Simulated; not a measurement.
# W4B4, PBEsol: a self-consistent calculation at fixed positions

Program: an electronic-structure code (development build), plane waves with its own PAW datasets. The cell matches entry 9008954 of the Crystallography Open Database, at 1.043 times its volume per atom.

## Input

Lengths are in Å, energies in eV and positions fractional. Keys for the starting density, mixing and convergence are left out.

```yaml
crystal:
  lattice:
    - [0.0, 3.158801, 0.0]
    - [3.158801, 0.0, 0.0]
    - [1.579401, 1.579401, -8.58403]
  atoms:
    - { symbol: W, position: [0.197, 0.197, 0.606] }
    - { symbol: W, position: [0.947, 0.447, 0.106] }
    - { symbol: W, position: [0.553, 0.053, 0.894] }
    - { symbol: W, position: [0.803, 0.803, 0.394] }
    - { symbol: B, position: [0.352, 0.352, 0.296] }
    - { symbol: B, position: [0.102, 0.602, 0.796] }
    - { symbol: B, position: [0.398, 0.898, 0.204] }
    - { symbol: B, position: [0.648, 0.648, 0.704] }
kpoints:
  mp_grid: { grid: [6, 6, 2], shift: [0.5, 0.5, 0.5] }
magnetization:
  spin_polarized: false
scf:
  occupations: { method: gaussian, width: 0.0198 }
  lower_state_search: "off"
hamiltonian:
  pseudopotentials: { kind: paw }
  xc: pbesol
basis:
  ecutwfc: 420
```

## Result

- Free energy: -41639.7075 eV per cell, -5204.9634 eV per atom (its zero depends on the PAW datasets)
- Energy extrapolated to zero smearing: -41639.7071 eV per cell
- Valence electrons: 68
- k-points at the start of the run: 21
- Spin: not polarised

Electrons near each atom are the smooth valence density's integral over a sphere (radii in Å: W 1.40, B 1.15). The spheres may overlap, only waves up to 11 Å⁻¹ are summed, and the values aren't ionic charges.

| Atom | Electrons |
|---|---|
| W 1 | 12.76 |
| W 2 | 12.76 |
| W 3 | 12.76 |
| W 4 | 12.76 |
| B 5 | 3.43 |
| B 6 | 3.43 |
| B 7 | 3.43 |
| B 8 | 3.43 |

Long-wave Fourier components of the smooth valence density, as its integral over the cell times exp(-iG·r), in electrons:

| h k l | d, Å | Re | Im |
|---|---|---|---|
| 0 0 2 | 4.292 | 2.61 | 0.00 |
| 0 1 0 | 3.107 | 3.26 | -3.26 |
| 1 0 0 | 3.107 | 3.26 | 3.26 |
| 0 1 1 | 3.107 | 3.26 | 3.26 |
| 1 0 1 | 3.107 | 3.26 | -3.26 |
| 0 1 2 | 2.765 | -8.89 | 8.89 |
| 0 1 -1 | 2.765 | -8.89 | -8.89 |
| 1 0 2 | 2.765 | -8.89 | -8.89 |
| 1 0 -1 | 2.765 | -8.89 | 8.89 |
| 0 1 3 | 2.325 | 10.3 | 10.3 |
| 0 1 -2 | 2.325 | 10.3 | -10.3 |
| 1 0 3 | 2.325 | 10.3 | -10.3 |
| 1 0 -2 | 2.325 | 10.3 | 10.3 |
| 1 1 0 | 2.162 | -14.9 | 0.00 |

This state isn't known to be the ground state.
